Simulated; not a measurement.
# W4, a composed functional: a self-consistent calculation at fixed positions

Program: an electronic-structure code (development build), plane waves with its own PAW datasets. The cell is a known structure type with other elements put in, at an estimated volume. It was generated, and needn't be a real material.

## Input

Lengths are in Å, energies in eV and positions fractional. Keys for the starting density, mixing and convergence are left out.

```yaml
crystal:
  lattice:
    - [6.83477695, 0.0, 0.0]
    - [0.0, 6.83477695, 0.0]
    - [0.0, 0.0, 6.83477695]
  atoms:
    - { symbol: W, position: [0.0, 0.0, 0.0] }
    - { symbol: W, position: [0.5, 0.0, 0.5] }
    - { symbol: W, position: [0.5, 0.5, 0.0] }
    - { symbol: W, position: [0.0, 0.5, 0.5] }
kpoints:
  mp_grid: { grid: [3, 3, 3], shift: [0.0, 0.0, 0.0] }
magnetization:
  spin_polarized: false
scf:
  occupations: { method: fermi_dirac }
  lower_state_search: "off"
hamiltonian:
  pseudopotentials: { kind: paw }
  xc: { exchange: { slater: 0.89, rpw86: 0.11 }, correlation: pbe }
basis:
  ecutwfc: 420
```

## Result

- Free energy: -40309.0255 eV per cell, -10077.2564 eV per atom (its zero depends on the PAW datasets)
- Energy extrapolated to zero smearing: -40308.2008 eV per cell
- Valence electrons: 56
- k-points at the start of the run: 4
- Spin: not polarised

Electrons near each atom are the smooth valence density's integral over a sphere (radii in Å: W 1.40). The spheres may overlap, only waves up to 11 Å⁻¹ are summed, and the values aren't ionic charges.

| Atom | Electrons |
|---|---|
| W 1 | 11.64 |
| W 2 | 11.64 |
| W 3 | 11.64 |
| W 4 | 11.64 |

Long-wave Fourier components of the smooth valence density, as its integral over the cell times exp(-iG·r), in electrons:

| h k l | d, Å | Re | Im |
|---|---|---|---|
| 1 1 1 | 3.946 | 36.5 | 0.00 |
| 1 1 -1 | 3.946 | 36.5 | 0.00 |
| 1 -1 1 | 3.946 | 36.5 | 0.00 |
| 1 -1 -1 | 3.946 | 36.5 | 0.00 |
| 0 0 2 | 3.417 | 32.6 | 0.00 |
| 0 2 0 | 3.417 | 32.6 | 0.00 |
| 2 0 0 | 3.417 | 32.6 | 0.00 |
| 0 2 2 | 2.417 | 22.2 | 0.00 |
| 0 2 -2 | 2.417 | 22.2 | 0.00 |
| 2 0 2 | 2.417 | 22.2 | 0.00 |
| 2 0 -2 | 2.417 | 22.2 | 0.00 |
| 2 2 0 | 2.417 | 22.2 | 0.00 |
| 2 -2 0 | 2.417 | 22.2 | 0.00 |

This state isn't known to be the ground state.
